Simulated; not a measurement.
# Ti2Si4, HSE06: a self-consistent calculation at fixed positions

Program: an electronic-structure code (development build), plane waves with its own PAW datasets. The cell is a known structure type with other elements put in, then strained and with its atoms displaced. It was generated, and needn't be a real material.

## Input

Lengths are in Å, energies in eV and positions fractional. Keys for the starting density, mixing and convergence are left out.

```yaml
crystal:
  lattice:
    - [-0.055979, 3.80238, -0.005125]
    - [3.807943, -0.055979, 0.044195]
    - [1.79915, 1.88211, -6.37857]
  atoms:
    - { symbol: Ti, position: [0.007518, 0.971024, 0.995099] }
    - { symbol: Ti, position: [0.814936, 0.313607, 0.478072] }
    - { symbol: Si, position: [0.4718, 0.471122, 0.184153] }
    - { symbol: Si, position: [0.138163, 0.65812, 0.683342] }
    - { symbol: Si, position: [0.352646, 0.801732, 0.353107] }
    - { symbol: Si, position: [0.541131, 0.60612, 0.820071] }
kpoints:
  mp_grid: { grid: [3, 3, 2], shift: [0, 0, 0] }
magnetization:
  spin_polarized: false
scf:
  occupations: { method: fermi_dirac }
hamiltonian:
  pseudopotentials: { kind: paw }
  xc: hse06
basis:
  ecutwfc: 420
```

## Result

The hybrid ran on the mesh above. Its free energy and density were then corrected to a 5×5×3 mesh, by adding the change that a PBE run showed between the two meshes.

- Free energy: -7540.0483 eV per cell, -1256.6747 eV per atom (its zero depends on the PAW datasets)
- Valence electrons: 40
- k-points at the start of the run: 10
- Spin: not polarised

Electrons near each atom are the smooth valence density's integral over a sphere (radii in Å: Ti 1.40, Si 1.40). The spheres may overlap, only waves up to 11 Å⁻¹ are summed, and the values aren't ionic charges.

| Atom | Electrons |
|---|---|
| Ti 1 | 10.75 |
| Ti 2 | 10.84 |
| Si 3 | 4.09 |
| Si 4 | 4.27 |
| Si 5 | 4.24 |
| Si 6 | 4.05 |

Long-wave Fourier components of the smooth valence density, as its integral over the cell times exp(-iG·r), in electrons:

| h k l | d, Å | Re | Im |
|---|---|---|---|
| 0 0 1 | 6.397 | -0.48 | -0.81 |
| 0 1 0 | 3.672 | 1.34 | -2.19 |
| 1 0 1 | 3.646 | 4.32 | -4.79 |
| 1 0 0 | 3.642 | 8.36 | 4.64 |
| 0 1 1 | 3.625 | 7.89 | 7.65 |
| 0 0 2 | 3.198 | 11.9 | 2.95 |
| 0 1 -1 | 2.873 | 10.6 | 6.86 |
| 1 0 2 | 2.841 | 8.75 | 6.60 |
| 1 0 -1 | 2.834 | 2.85 | -6.66 |
| 0 1 2 | 2.807 | 6.30 | -5.37 |
| 1 -1 0 | 2.730 | -0.24 | -0.91 |
| 1 1 1 | 2.651 | 1.03 | 4.72 |
| 1 -1 1 | 2.528 | 13.4 | -0.59 |
| 1 -1 -1 | 2.494 | 12.8 | -2.32 |

This state isn't known to be the ground state.
